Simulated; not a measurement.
# S2TlCo2, PBE: a self-consistent calculation at fixed positions

Program: an electronic-structure code (development build), plane waves with its own PAW datasets. The cell matches entry 1524706 of the Crystallography Open Database, at 0.978 times its volume per atom.

## Input

Lengths are in Å, energies in eV and positions fractional. Keys for the starting density, mixing and convergence are left out.

```yaml
crystal:
  lattice:
    - [0.0, 3.713063, 0.0]
    - [3.713063, 0.0, 0.0]
    - [1.856532, 1.856532, -6.429624]
  atoms:
    - { symbol: S, position: [0.3474, 0.3474, 0.3052] }
    - { symbol: S, position: [0.6526, 0.6526, 0.6948] }
    - { symbol: Tl, position: [0.0, 0.0, 0.0] }
    - { symbol: Co, position: [0.75, 0.25, 0.5] }
    - { symbol: Co, position: [0.25, 0.75, 0.5] }
kpoints:
  mp_grid: { grid: [5, 5, 3], shift: [0.5, 0.5, 0.5] }
magnetization:
  spin_polarized: false
scf:
  occupations: { method: fermi_dirac, width: 0.0706 }
  lower_state_search: "off"
hamiltonian:
  pseudopotentials: { kind: paw }
  xc: pbe
basis:
  ecutwfc: 420
```

## Result

- Free energy: -23502.1683 eV per cell, -4700.4337 eV per atom (its zero depends on the PAW datasets)
- Energy extrapolated to zero smearing: -23502.1012 eV per cell
- Valence electrons: 59
- k-points at the start of the run: 24
- Spin: not polarised

Electrons near each atom are the smooth valence density's integral over a sphere (radii in Å: S 1.32, Tl 1.40, Co 1.39). The spheres may overlap, only waves up to 11 Å⁻¹ are summed, and the values aren't ionic charges.

| Atom | Electrons |
|---|---|
| S 1 | 5.57 |
| S 2 | 5.57 |
| Tl 3 | 11.18 |
| Co 4 | 17.14 |
| Co 5 | 17.14 |

Long-wave Fourier components of the smooth valence density, as its integral over the cell times exp(-iG·r), in electrons:

| h k l | d, Å | Re | Im |
|---|---|---|---|
| 0 0 1 | 6.430 | -23.9 | 0.00 |
| 0 1 0 | 3.567 | 4.28 | 0.00 |
| 0 1 1 | 3.567 | 4.28 | 0.00 |
| 1 0 0 | 3.567 | 4.28 | 0.00 |
| 1 0 1 | 3.567 | 4.28 | 0.00 |
| 0 0 2 | 3.215 | 29.0 | 0.00 |
| 0 1 2 | 2.807 | 10.8 | 0.00 |
| 0 1 -1 | 2.807 | 10.8 | 0.00 |
| 1 0 2 | 2.807 | 10.8 | 0.00 |
| 1 0 -1 | 2.807 | 10.8 | 0.00 |
| 1 1 1 | 2.626 | -13.5 | 0.00 |
| 1 -1 0 | 2.626 | -13.5 | 0.00 |
| 1 1 0 | 2.431 | 26.5 | 0.00 |
| 1 1 2 | 2.431 | 26.5 | 0.00 |

This state isn't known to be the ground state.
